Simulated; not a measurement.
# Br3PbCs, a composed functional: a self-consistent calculation at fixed positions

Program: an electronic-structure code (development build), plane waves with its own PAW datasets. The cell is strained, with displaced atoms. It was generated, and needn't be a real material.

## Input

Lengths are in Å, energies in eV and positions fractional. Keys for the starting density, mixing and convergence are left out.

```yaml
crystal:
  lattice:
    - [5.774852, -0.052817, 0.063967]
    - [-0.052817, 5.666345, 0.037823]
    - [0.063967, 0.037823, 5.746385]
  atoms:
    - { symbol: Br, position: [0.000521, 0.507893, 0.495902] }
    - { symbol: Br, position: [0.504531, 0.997544, 0.498393] }
    - { symbol: Br, position: [0.503732, 0.50504, 0.988913] }
    - { symbol: Pb, position: [0.504718, 0.506305, 0.500677] }
    - { symbol: Cs, position: [0.004681, 0.992092, 0.003018] }
kpoints:
  mp_grid: { grid: [2, 2, 2], shift: [0, 0, 0] }
magnetization:
  spin_polarized: false
scf:
  occupations: { method: gaussian, width: 0.0621 }
hamiltonian:
  pseudopotentials: { kind: paw }
  xc:
    exchange: pbe
    correlation: pbe
    exx: [{ coeff: 0.252, omega: 0.606 }, { coeff: 0.126 }]
basis:
  ecutwfc: 420
```

## Result

The hybrid ran on the mesh above. Its free energy and density were then corrected to a 3×3×3 mesh, by adding the change that a PBE run showed between the two meshes.

- Free energy: -25944.6556 eV per cell, -5188.9311 eV per atom (its zero depends on the PAW datasets)
- Valence electrons: 44
- k-points at the start of the run: 8
- Spin: not polarised

Electrons near each atom are the smooth valence density's integral over a sphere (radii in Å: Br 1.40, Pb 1.40, Cs 1.40). The spheres may overlap, only waves up to 11 Å⁻¹ are summed, and the values aren't ionic charges.

| Atom | Electrons |
|---|---|
| Br 1 | 6.13 |
| Br 2 | 6.15 |
| Br 3 | 6.13 |
| Pb 4 | 11.91 |
| Cs 5 | 6.67 |

Long-wave Fourier components of the smooth valence density, as its integral over the cell times exp(-iG·r), in electrons:

| h k l | d, Å | Re | Im |
|---|---|---|---|
| 1 0 0 | 5.773 | -10.6 | 0.42 |
| 0 0 1 | 5.745 | -10.6 | 0.11 |
| 0 1 0 | 5.665 | -10.5 | 1.30 |
| 1 0 1 | 4.119 | 9.88 | -0.94 |
| 1 -1 0 | 4.082 | 9.82 | -0.26 |
| 0 1 1 | 4.061 | 9.79 | -0.65 |
| 1 0 -1 | 4.027 | 9.76 | 0.08 |
| 0 1 -1 | 4.007 | 9.69 | 0.08 |
| 1 1 0 | 4.006 | 9.69 | -0.50 |
| 1 -1 1 | 3.337 | 5.73 | 0.00 |
| 1 1 1 | 3.326 | 5.74 | 0.55 |
| 1 -1 -1 | 3.318 | 5.67 | -0.65 |
| 1 1 -1 | 3.248 | 5.33 | -0.09 |
| 2 0 0 | 2.886 | 17.9 | -0.87 |

This state isn't known to be the ground state.
